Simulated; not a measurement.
# CuCrS2, r2SCAN: a self-consistent calculation at fixed positions

Program: an electronic-structure code (development build), plane waves with its own PAW datasets. The cell is a known structure type with other elements put in, then strained and with its atoms displaced. It was generated, and needn't be a real material.

## Input

Lengths are in Å, energies in eV and positions fractional. Keys for the starting density, mixing and convergence are left out.

```yaml
crystal:
  lattice:
    - [1.611083, 2.774814, 0.035852]
    - [-1.888222, 2.93482, -0.023551]
    - [-1.673801, 1.046196, 7.120987]
  atoms:
    - { symbol: Cu, position: [0.820427, 0.34438, 0.499409] }
    - { symbol: Cr, position: [0.333, 0.342279, 0.998083] }
    - { symbol: S, position: [0.94196, 0.091792, 0.830448] }
    - { symbol: S, position: [0.713992, 0.562396, 0.173406] }
kpoints:
  mp_grid: { grid: [6, 6, 3], shift: [0.0, 0.0, 0.5] }
magnetization:
  spin_polarized: false
scf:
  occupations: { method: fermi_dirac, width: 0.0255 }
  lower_state_search: "off"
hamiltonian:
  pseudopotentials: { kind: paw }
  xc: r2scan
basis:
  ecutwfc: 500
```

## Result

- Free energy: -11826.1260 eV per cell, -2956.5315 eV per atom (its zero depends on the PAW datasets)
- Energy extrapolated to zero smearing: -11826.1201 eV per cell
- Valence electrons: 45
- k-points at the start of the run: 56
- Spin: not polarised

Electrons near each atom are the smooth valence density's integral over a sphere (radii in Å: Cu 1.40, Cr 1.40, S 1.32). The spheres may overlap, only waves up to 11 Å⁻¹ are summed, and the values aren't ionic charges.

| Atom | Electrons |
|---|---|
| Cu 1 | 18.22 |
| Cr 2 | 13.87 |
| S 3 | 5.54 |
| S 4 | 5.52 |

Long-wave Fourier components of the smooth valence density, as the integral over the cell of the density times exp(-iG·r), in electrons:

| h k l | d, Å | Re | Im |
|---|---|---|---|
| 0 0 1 | 7.145 | -0.20 | 0.03 |
| 0 0 2 | 3.573 | 22.2 | 0.46 |
| 0 1 1 | 3.062 | 5.19 | 8.17 |
| 0 1 0 | 3.005 | -13.5 | -20.4 |
| 1 0 0 | 2.842 | 3.26 | 8.15 |
| 1 1 0 | 2.818 | 5.06 | -6.92 |
| 1 1 1 | 2.755 | -11.9 | 20.9 |
| 1 0 -1 | 2.738 | -10.9 | -21.0 |
| 0 1 2 | 2.656 | -10.4 | -15.6 |
| 1 0 1 | 2.553 | -8.09 | -16.4 |
| 0 1 -1 | 2.548 | 1.38 | 1.23 |
| 1 1 -1 | 2.506 | -8.40 | 16.0 |
| 0 0 3 | 2.382 | -8.21 | 0.25 |
| 1 1 2 | 2.378 | 1.35 | -1.65 |

This state isn't known to be the ground state. Spin polarisation was switched off, and a magnetic state may lie much lower.
